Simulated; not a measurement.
# FSnCu2, a composed functional: a self-consistent calculation at fixed positions

Program: an electronic-structure code (development build), plane waves with its own PAW datasets. The cell is a known structure type with other elements put in, then strained and with its atoms displaced. It was generated, and needn't be a real material.

## Input

Lengths are in Å, energies in eV and positions fractional. Keys for the starting density, mixing and convergence are left out.

```yaml
crystal:
  lattice:
    - [0.00238, 3.0668, 3.114151]
    - [3.105552, -0.006156, 3.122687]
    - [3.103024, 3.072808, -0.003627]
  atoms:
    - { symbol: F, position: [0.491644, 0.485938, 0.519016] }
    - { symbol: Sn, position: [0.995084, 0.017214, 0.001019] }
    - { symbol: Cu, position: [0.288609, 0.23314, 0.254837], spin: 1.0 }
    - { symbol: Cu, position: [0.763056, 0.729825, 0.744354], spin: 1.0 }
kpoints:
  mp_grid: { grid: [3, 3, 3], shift: [0, 0, 0] }
magnetization:
  spin_polarized: true
scf:
  occupations: { method: fermi_dirac }
hamiltonian:
  pseudopotentials: { kind: paw }
  xc:
    exchange: pbe
    correlation: pbe
    exx: { coeff: 0.29, omega: 0.153 }
basis:
  ecutwfc: 420
```

## Result

The hybrid ran on the mesh above. Its free energy and density were then corrected to a 5×5×5 mesh, by adding the change that a PBE run showed between the two meshes.

- Free energy: -20082.8020 eV per cell, -5020.7005 eV per atom (its zero depends on the PAW datasets)
- Valence electrons: 59
- k-points at the start of the run: 14
- Spin: collinear
- Total spin moment of the cell: about 0.1 μB

Electrons near each atom are the smooth valence density's integral over a sphere (radii in Å: F 0.96, Sn 1.40, Cu 1.40). The spheres may overlap, only waves up to 11 Å⁻¹ are summed, and the values aren't ionic charges. The spin moments are the program's own, from other spheres that don't overlap.

| Atom | Electrons | Spin moment, μB |
|---|---|---|
| F 1 | 6.67 | 0.02 |
| Sn 2 | 12.22 | 0.02 |
| Cu 3 | 18.42 | 0.01 |
| Cu 4 | 18.42 | 0.01 |

Long-wave Fourier components of the smooth valence density, as its integral over the cell times exp(-iG·r), in electrons:

| h k l | d, Å | Re | Im |
|---|---|---|---|
| 0 1 0 | 3.584 | 2.94 | -1.57 |
| 0 0 1 | 3.581 | 2.30 | 0.64 |
| 1 1 1 | 3.575 | 7.12 | -1.06 |
| 1 0 0 | 3.571 | 0.79 | 0.40 |
| 1 1 0 | 3.120 | -15.6 | 1.48 |
| 0 1 1 | 3.103 | -15.5 | -4.66 |
| 1 0 1 | 3.073 | -15.0 | 4.51 |
| 1 2 1 | 2.202 | 34.5 | 1.14 |
| 1 0 -1 | 2.199 | 34.4 | -3.05 |
| 0 1 -1 | 2.194 | 34.5 | 3.11 |
| 2 1 1 | 2.185 | 33.7 | -4.88 |
| 1 -1 0 | 2.183 | 33.6 | -6.07 |
| 1 1 2 | 2.183 | 34.4 | -1.95 |
| 1 2 0 | 1.881 | 3.27 | -1.56 |

This state isn't known to be the ground state.
